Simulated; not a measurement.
# Au5Ba, a composed functional: a self-consistent calculation at fixed positions

Program: an electronic-structure code (development build), plane waves with its own PAW datasets. The cell is a known structure type with other elements put in, at an estimated volume, with no exact symmetry. It was generated, and needn't be a real material.

## Input

Lengths are in Å, energies in eV and positions fractional. Keys for the starting density, mixing and convergence are left out.

```yaml
crystal:
  lattice:
    - [2.73342672, 4.80111888, 0.04280939]
    - [-2.85128482, 4.86916482, -0.08369127]
    - [0.1009774, -0.0188414, 4.46146663]
  atoms:
    - { symbol: Au, position: [0.326459, 0.303784, 0.996723] }
    - { symbol: Au, position: [0.693929, 0.655216, 0.038693] }
    - { symbol: Ba, position: [0.046586, 0.015615, 0.020956] }
    - { symbol: Au, position: [0.514586, 0.465957, 0.521626] }
    - { symbol: Au, position: [0.487424, 0.995362, 0.551795] }
    - { symbol: Au, position: [0.999809, 0.458322, 0.514594] }
kpoints:
  mp_grid: { grid: [4, 4, 4], shift: [0.5, 0.0, 0.0] }
magnetization:
  spin_polarized: false
scf:
  occupations: { method: fermi_dirac }
  lower_state_search: "off"
hamiltonian:
  pseudopotentials: { kind: paw }
  xc: { exchange: { rpw86: 0.12, pbe: 0.88 }, correlation: pbesol }
basis:
  ecutwfc: 420
```

## Result

- Free energy: -71840.9691 eV per cell, -11973.4948 eV per atom (its zero depends on the PAW datasets)
- Energy extrapolated to zero smearing: -71840.9423 eV per cell
- Valence electrons: 105
- k-points at the start of the run: 32
- Spin: not polarised

Electrons near each atom are the smooth valence density's integral over a sphere (radii in Å: Au 1.40, Ba 1.40). The spheres may overlap, only waves up to 11 Å⁻¹ are summed, and the values aren't ionic charges.

| Atom | Electrons |
|---|---|
| Au 1 | 18.15 |
| Au 2 | 18.01 |
| Ba 3 | 7.50 |
| Au 4 | 17.96 |
| Au 5 | 18.10 |
| Au 6 | 18.10 |

Long-wave Fourier components of the smooth valence density, as its integral over the cell times exp(-iG·r), in electrons:

| h k l | d, Å | Re | Im |
|---|---|---|---|
| 0 1 0 | 4.883 | -22.4 | -9.37 |
| 1 1 0 | 4.834 | -29.0 | -7.57 |
| 1 0 0 | 4.783 | -22.0 | -0.78 |
| 0 0 1 | 4.458 | -8.64 | 4.14 |
| 0 1 -1 | 3.366 | 2.18 | 1.09 |
| 1 0 1 | 3.319 | 8.73 | -5.25 |
| 1 1 -1 | 3.290 | 1.81 | 3.11 |
| 1 1 1 | 3.265 | -2.84 | -1.51 |
| 0 1 1 | 3.224 | 8.39 | 5.71 |
| 1 0 -1 | 3.206 | 2.34 | 3.06 |
| 1 2 0 | 2.820 | 11.9 | 3.12 |
| 1 -1 0 | 2.790 | 13.2 | -5.77 |
| 2 1 0 | 2.762 | 12.3 | -2.90 |
| 0 2 0 | 2.442 | 17.3 | 5.89 |

This state isn't known to be the ground state.
